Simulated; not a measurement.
# Cl6Sc2Mn2, a composed functional: a self-consistent calculation at fixed positions

Program: an electronic-structure code (development build), plane waves with its own PAW datasets. The cell is a known structure type with other elements put in, then strained and with its atoms displaced. It was generated, and needn't be a real material.

## Input

Lengths are in Å, energies in eV and positions fractional. Keys for the starting density, mixing and convergence are left out.

```yaml
crystal:
  lattice:
    - [6.896367, 0.071085, -0.155748]
    - [-3.386623, 5.722715, 0.116368]
    - [-0.128094, 0.036557, 5.311572]
  atoms:
    - { symbol: Cl, position: [0.191248, 0.856349, 0.220991] }
    - { symbol: Cl, position: [0.337661, 0.170095, 0.778841] }
    - { symbol: Cl, position: [0.168016, 0.325547, 0.276563] }
    - { symbol: Cl, position: [0.833089, 0.147231, 0.734978] }
    - { symbol: Cl, position: [0.674355, 0.839561, 0.23693] }
    - { symbol: Cl, position: [0.859019, 0.692409, 0.783531] }
    - { symbol: Sc, position: [0.01644, 0.021263, 0.998626] }
    - { symbol: Sc, position: [0.983321, 0.001985, 0.47847] }
    - { symbol: Mn, position: [0.309152, 0.633382, 0.753401] }
    - { symbol: Mn, position: [0.654721, 0.32627, 0.247815] }
kpoints:
  mp_grid: { grid: [3, 3, 4], shift: [0.0, 0.5, 0.0] }
magnetization:
  spin_polarized: false
scf:
  occupations: { method: fermi_dirac }
  lower_state_search: "off"
hamiltonian:
  pseudopotentials: { kind: paw }
  xc: { exchange: r2scan, correlation: pbesol }
basis:
  ecutwfc: 500
```

## Result

- Free energy: -18624.1001 eV per cell, -1862.4100 eV per atom (its zero depends on the PAW datasets)
- Energy extrapolated to zero smearing: -18624.0346 eV per cell
- Valence electrons: 94
- k-points at the start of the run: 19
- Spin: not polarised

Electrons near each atom are the smooth valence density's integral over a sphere (radii in Å: Cl 1.28, Sc 1.40, Mn 1.40). The spheres may overlap, only waves up to 11 Å⁻¹ are summed, and the values aren't ionic charges.

| Atom | Electrons |
|---|---|
| Cl 1 | 6.39 |
| Cl 2 | 6.37 |
| Cl 3 | 6.50 |
| Cl 4 | 6.47 |
| Cl 5 | 6.42 |
| Cl 6 | 6.44 |
| Sc 7 | 10.66 |
| Sc 8 | 10.52 |
| Mn 9 | 13.72 |
| Mn 10 | 13.72 |

Long-wave Fourier components of the smooth valence density, as its integral over the cell times exp(-iG·r), in electrons:

| h k l | d, Å | Re | Im |
|---|---|---|---|
| 1 0 0 | 5.969 | 12.0 | -2.14 |
| 1 -1 0 | 5.857 | 12.8 | 1.59 |
| 0 1 0 | 5.757 | 11.6 | -3.23 |
| 0 0 1 | 5.307 | 2.77 | -1.14 |
| 1 0 -1 | 4.033 | -13.5 | -4.29 |
| 1 -1 -1 | 4.028 | 13.7 | -3.26 |
| 0 1 1 | 3.930 | -11.7 | -1.99 |
| 1 0 1 | 3.902 | 12.7 | 0.58 |
| 0 1 -1 | 3.874 | 13.0 | 4.61 |
| 1 -1 1 | 3.844 | -12.9 | -4.08 |
| 2 -1 0 | 3.445 | 28.1 | 3.97 |
| 1 1 0 | 3.384 | 27.2 | 5.26 |
| 1 -2 0 | 3.323 | 27.6 | -0.59 |
| 2 0 0 | 2.984 | -9.30 | -1.27 |

This state isn't known to be the ground state.
